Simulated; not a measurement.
# Mn2As2, PBE: a self-consistent calculation at fixed positions

Program: an electronic-structure code (development build), plane waves with its own PAW datasets. The cell is a known structure type with other elements put in, at an estimated volume. It was generated, and needn't be a real material.

## Input

Lengths are in Å, energies in eV and positions fractional. Keys for the starting density, mixing and convergence are left out.

```yaml
crystal:
  lattice:
    - [5.3253226, 2.6626613, 2.6626613]
    - [2.6626613, 5.3253226, 2.6626613]
    - [2.6626613, 2.6626613, 5.3253226]
  atoms:
    - { symbol: Mn, position: [0.0, 0.0, 0.0], spin: 4.5 }
    - { symbol: Mn, position: [0.5, 0.5, 0.5], spin: 4.5 }
    - { symbol: As, position: [0.25, 0.25, 0.25] }
    - { symbol: As, position: [0.75, 0.75, 0.75] }
kpoints:
  mp_grid: { grid: [6, 6, 6], shift: [0.0, 0.0, 0.0] }
magnetization:
  spin_polarized: true
scf:
  occupations: { method: fermi_dirac, width: 0.0357 }
hamiltonian:
  pseudopotentials: { kind: paw }
  xc: pbe
basis:
  ecutwfc: 420
```

## Result

- Free energy: -17510.1272 eV per cell, -4377.5318 eV per atom (its zero depends on the PAW datasets)
- Energy extrapolated to zero smearing: -17510.1243 eV per cell
- Valence electrons: 60
- k-points at the start of the run: 32
- Spin: collinear
- Total spin moment of the cell: about 7.8 μB

Electrons near each atom are the smooth valence density's integral over a sphere (radii in Å: Mn 1.40, As 1.40). The spheres may overlap, only waves up to 11 Å⁻¹ are summed, and the values aren't ionic charges. The spin moments are the program's own, from other spheres that don't overlap.

| Atom | Electrons | Spin moment, μB |
|---|---|---|
| Mn 1 | 14.09 | 3.81 |
| Mn 2 | 14.09 | 3.81 |
| As 3 | 14.11 | -0.12 |
| As 4 | 14.11 | -0.12 |

Long-wave Fourier components of the smooth valence density, as its integral over the cell times exp(-iG·r), in electrons:

| h k l | d, Å | Re | Im |
|---|---|---|---|
| 0 1 1 | 3.075 | 0.51 | 0.00 |
| 1 0 1 | 3.075 | 0.51 | 0.00 |
| 1 1 0 | 3.075 | 0.51 | 0.00 |
| 2 2 2 | 3.075 | 0.51 | 0.00 |
| 1 2 1 | 2.663 | 37.5 | 0.00 |
| 1 1 2 | 2.663 | 37.5 | 0.00 |
| 2 1 1 | 2.663 | 37.5 | 0.00 |
| 3 3 2 | 1.883 | 27.5 | 0.00 |
| 0 1 -1 | 1.883 | 27.5 | 0.00 |
| 1 0 -1 | 1.883 | 27.5 | 0.00 |
| 1 -1 0 | 1.883 | 27.5 | 0.00 |
| 2 3 3 | 1.883 | 27.5 | 0.00 |
| 3 2 3 | 1.883 | 27.5 | 0.00 |
| 1 2 3 | 1.606 | 0.58 | 0.00 |

This state isn't known to be the ground state.
